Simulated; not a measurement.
# Ir2B2La, a composed functional: a self-consistent calculation at fixed positions

Program: an electronic-structure code (development build), plane waves with its own PAW datasets. The cell is a known structure type with other elements put in, then strained and with its atoms displaced. It was generated, and needn't be a real material.

## Input

Lengths are in Å, energies in eV and positions fractional. Keys for the starting density, mixing and convergence are left out.

```yaml
crystal:
  lattice:
    - [0.00708, 3.808017, 0.00893]
    - [3.80054, 0.00708, -0.003936]
    - [1.909515, 1.894605, -5.506682]
  atoms:
    - { symbol: Ir, position: [0.751213, 0.247555, 0.502554] }
    - { symbol: Ir, position: [0.24774, 0.754043, 0.495777] }
    - { symbol: B, position: [0.373372, 0.366803, 0.250457] }
    - { symbol: B, position: [0.62385, 0.625875, 0.754432] }
    - { symbol: La, position: [0.008766, 0.007662, 0.002662] }
kpoints:
  mp_grid: { grid: [5, 5, 3], shift: [0.0, 0.5, 0.5] }
magnetization:
  spin_polarized: false
scf:
  occupations: { method: fermi_dirac }
  lower_state_search: "off"
hamiltonian:
  pseudopotentials: { kind: paw }
  xc:
    exchange: { pbe: { weight: 1.0, kappa: 0.862, mu: 0.2304 } }
    correlation: pbe
basis:
  ecutwfc: 420
```

## Result

- Free energy: -30484.6309 eV per cell, -6096.9262 eV per atom (its zero depends on the PAW datasets)
- Energy extrapolated to zero smearing: -30484.5847 eV per cell
- Valence electrons: 51
- k-points at the start of the run: 38
- Spin: not polarised

Electrons near each atom are the smooth valence density's integral over a sphere (radii in Å: Ir 1.40, B 1.15, La 1.40). The spheres may overlap, only waves up to 11 Å⁻¹ are summed, and the values aren't ionic charges.

| Atom | Electrons |
|---|---|
| Ir 1 | 16.09 |
| Ir 2 | 16.09 |
| B 3 | 2.65 |
| B 4 | 2.61 |
| La 5 | 8.22 |

Long-wave Fourier components of the smooth valence density, as its integral over the cell times exp(-iG·r), in electrons:

| h k l | d, Å | Re | Im |
|---|---|---|---|
| 0 0 1 | 5.509 | -20.8 | -0.29 |
| 1 0 0 | 3.604 | 3.07 | -0.32 |
| 0 1 1 | 3.595 | 2.73 | -0.37 |
| 1 0 1 | 3.594 | 2.02 | -0.38 |
| 0 1 0 | 3.591 | 3.36 | -0.32 |
| 0 0 2 | 2.755 | 19.0 | 0.15 |
| 1 1 1 | 2.695 | -12.2 | -0.41 |
| 1 -1 0 | 2.685 | -12.1 | -0.20 |
| 1 0 -1 | 2.650 | 4.76 | -0.09 |
| 0 1 2 | 2.644 | 4.09 | -0.27 |
| 0 1 -1 | 2.638 | 3.84 | -0.04 |
| 1 0 2 | 2.637 | 5.42 | -0.29 |
| 1 1 0 | 2.423 | 17.9 | -0.29 |
| 1 1 2 | 2.419 | 18.0 | -0.21 |

This state isn't known to be the ground state.
